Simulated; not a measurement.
# Nb, PBE: a self-consistent calculation at fixed positions

Program: an electronic-structure code (development build), plane waves with its own PAW datasets. The system is an isolated atom, molecule or cluster in a periodic box.

## Input

Lengths are in Å, energies in eV and positions fractional. Keys for the starting density, mixing and convergence are left out.

```yaml
crystal:
  lattice:
    - [7.760314, 0.0, 0.0]
    - [0.0, 7.760314, 0.0]
    - [0.0, 0.0, 7.760314]
  atoms:
    - { symbol: Nb, position: [0.5, 0.5, 0.5], spin: 5.0 }
kpoints:
  mp_grid: { grid: [1, 1, 1], shift: [0.0, 0.0, 0.0] }
magnetization:
  spin_polarized: true
scf:
  occupations: { method: fermi_dirac }
hamiltonian:
  pseudopotentials: { kind: paw }
  xc: pbe
basis:
  ecutwfc: 420
```

## Result

- Free energy: -4545.5593 eV per cell, -4545.5593 eV per atom (its zero depends on the PAW datasets)
- Energy extrapolated to zero smearing: -4545.4366 eV per cell
- Valence electrons: 13
- k-points at the start of the run: 1
- Spin: collinear
- Total spin moment of the cell: about 5.0 μB

Electrons near each atom are the smooth valence density's integral over a sphere (radii in Å: Nb 1.40). The spheres may overlap, only waves up to 11 Å⁻¹ are summed, and the values aren't ionic charges. The spin moments are the program's own, from other spheres that don't overlap.

| Atom | Electrons | Spin moment, μB |
|---|---|---|
| Nb 1 | 11.08 | 4.93 |

Long-wave Fourier components of the smooth valence density, as its integral over the cell times exp(-iG·r), in electrons:

| h k l | d, Å | Re | Im |
|---|---|---|---|
| 0 0 1 | 7.760 | -11.5 | 0.00 |
| 0 1 0 | 7.760 | -11.5 | 0.00 |
| 1 0 0 | 7.760 | -11.5 | 0.00 |
| 0 1 1 | 5.487 | 10.4 | 0.00 |
| 0 1 -1 | 5.487 | 10.4 | 0.00 |
| 1 0 1 | 5.487 | 10.4 | 0.00 |
| 1 0 -1 | 5.487 | 10.4 | 0.00 |
| 1 1 0 | 5.487 | 10.4 | 0.00 |
| 1 -1 0 | 5.487 | 10.4 | 0.00 |
| 1 1 1 | 4.480 | -9.41 | 0.00 |
| 1 1 -1 | 4.480 | -9.41 | 0.00 |
| 1 -1 1 | 4.480 | -9.41 | 0.00 |
| 1 -1 -1 | 4.480 | -9.41 | 0.00 |
| 0 0 2 | 3.880 | 8.63 | 0.00 |

This state isn't known to be the ground state.
